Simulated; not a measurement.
# F6MoK, a composed functional: a self-consistent calculation at fixed positions

Program: an electronic-structure code (development build), plane waves with its own PAW datasets. The cell is a known structure type with other elements put in, at an estimated volume. It was generated, and needn't be a real material.

## Input

Lengths are in Å, energies in eV and positions fractional. Keys for the starting density, mixing and convergence are left out.

```yaml
crystal:
  lattice:
    - [0.0, 4.270139, 4.270139]
    - [4.270139, 0.0, 4.270139]
    - [4.270139, 4.270139, 0.0]
  atoms:
    - { symbol: F, position: [0.788, 0.212, 0.212] }
    - { symbol: F, position: [0.212, 0.788, 0.212] }
    - { symbol: F, position: [0.212, 0.788, 0.788] }
    - { symbol: F, position: [0.788, 0.212, 0.788] }
    - { symbol: F, position: [0.212, 0.212, 0.788] }
    - { symbol: F, position: [0.788, 0.788, 0.212] }
    - { symbol: Mo, position: [0.0, 0.0, 0.0] }
    - { symbol: K, position: [0.5, 0.5, 0.5] }
kpoints:
  mp_grid: { grid: [4, 4, 4], shift: [0.0, 0.0, 0.0] }
magnetization:
  spin_polarized: false
scf:
  occupations: { method: cold, width: 0.0119 }
  lower_state_search: "off"
hamiltonian:
  pseudopotentials: { kind: paw }
  xc:
    exchange: { pbe: { weight: 1.0, kappa: 0.92, mu: 0.2212 } }
    correlation: lyp
basis:
  ecutwfc: 420
```

## Result

- Free energy: -11361.3384 eV per cell, -1420.1673 eV per atom (its zero depends on the PAW datasets)
- Energy extrapolated to zero smearing: -11361.3379 eV per cell
- Valence electrons: 65
- k-points at the start of the run: 8
- Spin: not polarised

Electrons near each atom are the smooth valence density's integral over a sphere (radii in Å: F 0.96, Mo 1.40, K 1.40). The spheres may overlap, only waves up to 11 Å⁻¹ are summed, and the values aren't ionic charges.

| Atom | Electrons |
|---|---|
| F 1 | 6.78 |
| F 2 | 6.78 |
| F 3 | 6.78 |
| F 4 | 6.78 |
| F 5 | 6.78 |
| F 6 | 6.78 |
| Mo 7 | 14.75 |
| K 8 | 7.92 |

Long-wave Fourier components of the smooth valence density, as its integral over the cell times exp(-iG·r), in electrons:

| h k l | d, Å | Re | Im |
|---|---|---|---|
| 0 0 1 | 4.931 | 12.7 | 0.00 |
| 0 1 0 | 4.931 | 12.7 | 0.00 |
| 1 0 0 | 4.931 | 12.7 | 0.00 |
| 1 1 1 | 4.931 | 12.7 | 0.00 |
| 0 1 1 | 4.270 | 30.1 | 0.00 |
| 1 0 1 | 4.270 | 30.1 | 0.00 |
| 1 1 0 | 4.270 | 30.1 | 0.00 |
| 0 1 -1 | 3.019 | 4.09 | 0.00 |
| 1 0 -1 | 3.019 | 4.09 | 0.00 |
| 1 1 2 | 3.019 | 4.09 | 0.00 |
| 1 2 1 | 3.019 | 4.09 | 0.00 |
| 1 -1 0 | 3.019 | 4.09 | 0.00 |
| 2 1 1 | 3.019 | 4.09 | 0.00 |
| 1 1 -1 | 2.575 | 0.19 | 0.00 |

This state isn't known to be the ground state.
